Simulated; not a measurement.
# Cu2I2, r2SCAN: a self-consistent calculation at fixed positions

Program: an electronic-structure code (development build), plane waves with its own PAW datasets. The cell is a crystal's, with a point defect. It was generated, and needn't be a real material.

## Input

Lengths are in Å, energies in eV and positions fractional. Keys for the starting density, mixing and convergence are left out.

```yaml
crystal:
  lattice:
    - [4.359727, 0.007336, -0.000223]
    - [-2.17351, 3.77121, -0.002603]
    - [-0.000366, -0.005156, 7.178737]
  atoms:
    - { symbol: Cu, position: [0.319447, 0.681477, 0.971372] }
    - { symbol: I, position: [0.679256, 0.32905, 0.526707] }
    - { symbol: Cu, position: [0.350632, 0.684397, 0.357599] }
    - { symbol: I, position: [0.67255, 0.305132, 0.881754] }
kpoints:
  mp_grid: { grid: [5, 5, 3], shift: [0.0, 0.5, 0.5] }
magnetization:
  spin_polarized: false
scf:
  occupations: { method: gaussian, width: 0.0472 }
  lower_state_search: "off"
hamiltonian:
  pseudopotentials: { kind: paw }
  xc: r2scan
basis:
  ecutwfc: 500
```

## Result

- Free energy: -28315.1054 eV per cell, -7078.7764 eV per atom (its zero depends on the PAW datasets)
- Energy extrapolated to zero smearing: -28315.1054 eV per cell
- Valence electrons: 72
- k-points at the start of the run: 38
- Spin: not polarised

Electrons near each atom are the smooth valence density's integral over a sphere (radii in Å: Cu 1.40, I 1.40). The spheres may overlap, only waves up to 11 Å⁻¹ are summed, and the values aren't ionic charges.

| Atom | Electrons |
|---|---|
| Cu 1 | 18.41 |
| I 2 | 15.19 |
| Cu 3 | 18.15 |
| I 4 | 15.28 |

Long-wave Fourier components of the smooth valence density, as its integral over the cell times exp(-iG·r), in electrons:

| h k l | d, Å | Re | Im |
|---|---|---|---|
| 0 0 1 | 7.179 | 2.64 | 1.89 |
| 1 0 0 | 3.781 | -26.8 | -5.93 |
| 0 1 0 | 3.775 | -22.7 | 7.33 |
| 1 -1 0 | 3.770 | -33.3 | 7.42 |
| 0 0 2 | 3.589 | 23.1 | 28.4 |
| 1 0 -1 | 3.346 | 15.5 | -10.2 |
| 1 0 1 | 3.344 | -15.2 | -6.93 |
| 0 1 -1 | 3.343 | -17.0 | 6.59 |
| 0 1 1 | 3.339 | 17.0 | 7.05 |
| 1 -1 1 | 3.339 | 11.2 | 4.10 |
| 1 -1 -1 | 3.337 | -19.2 | 7.82 |
| 1 0 -2 | 2.604 | -17.5 | 11.8 |
| 0 1 -2 | 2.603 | 2.49 | 9.77 |
| 1 0 2 | 2.602 | 2.37 | -13.7 |

This state isn't known to be the ground state.
